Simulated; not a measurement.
# Sr4Ba2, PBE with spin-orbit coupling: a self-consistent calculation at fixed positions

Program: an electronic-structure code (development build), plane waves with its own PAW datasets. The cell is a known structure type with other elements put in, then strained and with its atoms displaced. It was generated, and needn't be a real material.

## Input

Lengths are in Å, energies in eV and positions fractional. Keys for the starting density, mixing and convergence are left out.

```yaml
crystal:
  lattice:
    - [0.016946, 5.091685, -0.003719]
    - [5.085186, 0.016946, 0.012427]
    - [2.529139, 2.560877, -8.959503]
  atoms:
    - { symbol: Sr, position: [0.470403, 0.982289, 0.992329] }
    - { symbol: Sr, position: [0.024212, 0.496513, 0.985113] }
    - { symbol: Sr, position: [0.347601, 0.349604, 0.32135] }
    - { symbol: Sr, position: [0.586031, 0.689417, 0.635381] }
    - { symbol: Ba, position: [0.140747, 0.185914, 0.701314] }
    - { symbol: Ba, position: [0.892414, 0.903225, 0.28671] }
kpoints:
  mp_grid: { grid: [4, 4, 2], shift: [0.5, 0.5, 0.0] }
magnetization:
  noncollinear: true
  spin_orbit: true
scf:
  occupations: { method: fermi_dirac }
hamiltonian:
  pseudopotentials: { kind: paw_fr }
  xc: pbe
basis:
  ecutwfc: 420
```

## Result

- Free energy: -26084.5385 eV per cell, -4347.4231 eV per atom (its zero depends on the PAW datasets)
- Energy extrapolated to zero smearing: -26084.4060 eV per cell
- Valence electrons: 60
- k-points at the start of the run: 16
- Spin: spinor wavefunctions, with every site's spin moment under 0.01 μB

Electrons near each atom are the smooth valence density's integral over a sphere (radii in Å: Sr 1.40, Ba 1.40). The spheres may overlap, only waves up to 11 Å⁻¹ are summed, and the values aren't ionic charges.

| Atom | Electrons |
|---|---|
| Sr 1 | 8.14 |
| Sr 2 | 8.15 |
| Sr 3 | 8.10 |
| Sr 4 | 8.11 |
| Ba 5 | 7.49 |
| Ba 6 | 7.50 |

Long-wave Fourier components of the smooth valence density, as its integral over the cell times exp(-iG·r), in electrons:

| h k l | d, Å | Re | Im |
|---|---|---|---|
| 0 0 1 | 8.964 | 3.47 | -0.24 |
| 1 0 1 | 4.900 | 4.20 | -3.28 |
| 0 1 0 | 4.898 | 0.90 | -0.74 |
| 1 0 0 | 4.896 | -1.08 | -5.44 |
| 0 1 1 | 4.886 | 0.54 | -1.58 |
| 0 0 2 | 4.482 | -1.74 | -0.26 |
| 0 1 -1 | 3.882 | 2.79 | 0.61 |
| 1 0 2 | 3.878 | 0.23 | 3.81 |
| 1 0 -1 | 3.873 | 2.86 | -0.23 |
| 0 1 2 | 3.863 | 2.57 | 3.59 |
| 1 1 1 | 3.610 | 7.72 | -2.30 |
| 1 -1 0 | 3.586 | 7.66 | 5.44 |
| 1 1 0 | 3.352 | -13.1 | -0.73 |
| 1 1 2 | 3.346 | -20.6 | -4.06 |

This state isn't known to be the ground state.
